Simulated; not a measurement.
# As2Na6, PBE: a self-consistent calculation at fixed positions

Program: an electronic-structure code (development build), plane waves with its own PAW datasets. The cell is a known structure type with other elements put in, at an estimated volume. It was generated, and needn't be a real material.

## Input

Lengths are in Å, energies in eV and positions fractional. Keys for the starting density, mixing and convergence are left out.

```yaml
crystal:
  lattice:
    - [2.453556, 4.249683, 0.0]
    - [-2.453556, 4.249683, 0.0]
    - [0.0, 0.0, 8.665696]
  atoms:
    - { symbol: As, position: [0.3333, 0.3334, 0.25] }
    - { symbol: As, position: [0.6666, 0.6667, 0.75] }
    - { symbol: Na, position: [0.3333, 0.3334, 0.5833] }
    - { symbol: Na, position: [0.6666, 0.6667, 0.0833] }
    - { symbol: Na, position: [0.3333, 0.3334, 0.9167] }
    - { symbol: Na, position: [0.6667, 0.6667, 0.4167] }
    - { symbol: Na, position: [0.0, 0.0, 0.25] }
    - { symbol: Na, position: [0.0, 0.0, 0.75] }
kpoints:
  mp_grid: { grid: [4, 4, 2], shift: [0.0, 0.0, 0.5] }
magnetization:
  spin_polarized: false
scf:
  occupations: { method: fermi_dirac, width: 0.0243 }
  lower_state_search: "off"
hamiltonian:
  pseudopotentials: { kind: paw }
  xc: pbe
basis:
  ecutwfc: 420
```

## Result

- Free energy: -18633.9053 eV per cell, -2329.2382 eV per atom (its zero depends on the PAW datasets)
- Energy extrapolated to zero smearing: -18633.9053 eV per cell
- Valence electrons: 84
- k-points at the start of the run: 16
- Spin: not polarised

Electrons near each atom are the smooth valence density's integral over a sphere (radii in Å: As 1.40, Na 1.40). The spheres may overlap, only waves up to 11 Å⁻¹ are summed, and the values aren't ionic charges.

| Atom | Electrons |
|---|---|
| As 1 | 14.06 |
| As 2 | 14.06 |
| Na 3 | 8.32 |
| Na 4 | 8.32 |
| Na 5 | 8.32 |
| Na 6 | 8.32 |
| Na 7 | 8.38 |
| Na 8 | 8.38 |

Long-wave Fourier components of the smooth valence density, as its integral over the cell times exp(-iG·r), in electrons:

| h k l | d, Å | Re | Im |
|---|---|---|---|
| 0 0 2 | 4.333 | -24.9 | 0.00 |
| 0 1 0 | 4.250 | -12.4 | 0.01 |
| 1 0 0 | 4.250 | -12.4 | -0.01 |
| 1 1 0 | 4.250 | -12.4 | 0.00 |
| 0 1 1 | 3.816 | -7.71 | 0.00 |
| 0 1 -1 | 3.816 | 7.71 | 0.00 |
| 1 0 1 | 3.816 | -7.71 | -0.01 |
| 1 0 -1 | 3.816 | 7.71 | 0.00 |
| 1 1 1 | 3.816 | 7.72 | 0.00 |
| 1 1 -1 | 3.816 | -7.71 | 0.00 |
| 0 1 2 | 3.034 | -9.97 | 0.00 |
| 0 1 -2 | 3.034 | -9.97 | 0.00 |
| 1 0 2 | 3.034 | -9.97 | 0.01 |
| 1 0 -2 | 3.034 | -9.97 | 0.00 |

This state isn't known to be the ground state.
